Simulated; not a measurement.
# SmB6, r2SCAN: a self-consistent calculation at fixed positions

Program: an electronic-structure code (development build), plane waves with its own PAW datasets. The cell is strained, with displaced atoms. It was generated, and needn't be a real material.

## Input

Lengths are in Å, energies in eV and positions fractional. Keys for the starting density, mixing and convergence are left out.

```yaml
crystal:
  lattice:
    - [4.046904, 0.010901, -0.001917]
    - [0.010901, 4.061732, 0.001322]
    - [-0.001917, 0.001322, 4.083705]
  atoms:
    - { symbol: Sm, position: [0.509059, 0.53081, 0.497107] }
    - { symbol: B, position: [0.990285, 0.980717, 0.29336] }
    - { symbol: B, position: [0.965371, 0.031124, 0.702217] }
    - { symbol: B, position: [0.294421, 0.993127, 0.000171] }
    - { symbol: B, position: [0.725331, 0.944452, 0.99523] }
    - { symbol: B, position: [0.012564, 0.294032, 0.005727] }
    - { symbol: B, position: [0.015468, 0.682819, 0.974243] }
kpoints:
  mp_grid: { grid: [5, 5, 5], shift: [0.0, 0.5, 0.5] }
magnetization:
  spin_polarized: true
scf:
  occupations: { method: fermi_dirac }
hamiltonian:
  pseudopotentials: { kind: paw }
  xc: r2scan
basis:
  ecutwfc: 500
```

## Result

- Free energy: -9200.2719 eV per cell, -1314.3246 eV per atom (its zero depends on the PAW datasets)
- Energy extrapolated to zero smearing: -9200.2328 eV per cell
- Valence electrons: 34
- k-points at the start of the run: 63
- Spin: collinear
- Total spin moment of the cell: about 5.7 μB

Electrons near each atom are the smooth valence density's integral over a sphere (radii in Å: Sm 1.40, B 1.15). The spheres may overlap, only waves up to 11 Å⁻¹ are summed, and the values aren't ionic charges. The spin moments are the program's own, from other spheres that don't overlap.

| Atom | Electrons | Spin moment, μB |
|---|---|---|
| Sm 1 | 13.75 | 5.51 |
| B 2 | 3.74 | -0.01 |
| B 3 | 3.77 | -0.01 |
| B 4 | 3.65 | -0.01 |
| B 5 | 3.95 | -0.01 |
| B 6 | 3.81 | 0.00 |
| B 7 | 3.86 | -0.01 |

Long-wave Fourier components of the smooth valence density, as the integral over the cell of the density times exp(-iG·r), in electrons:

| h k l | d, Å | Re | Im |
|---|---|---|---|
| 0 0 1 | 4.084 | -4.11 | 0.09 |
| 0 1 0 | 4.062 | -4.29 | 2.69 |
| 1 0 0 | 4.047 | -3.90 | 0.91 |
| 0 1 1 | 2.881 | 9.35 | -1.04 |
| 0 1 -1 | 2.879 | 8.98 | -1.19 |
| 1 0 -1 | 2.876 | 9.92 | -1.07 |
| 1 1 0 | 2.874 | 8.89 | -1.91 |
| 1 0 1 | 2.873 | 9.48 | -0.51 |
| 1 -1 0 | 2.859 | 9.69 | 1.88 |
| 1 1 -1 | 2.351 | -8.21 | 1.68 |
| 1 1 1 | 2.350 | -8.38 | 1.37 |
| 1 -1 -1 | 2.343 | -7.55 | -0.56 |
| 1 -1 1 | 2.341 | -8.07 | -1.06 |
| 0 0 2 | 2.042 | 6.74 | 0.38 |

This state isn't known to be the ground state. An open f shell has many self-consistent states, and a run often ends in a higher one.
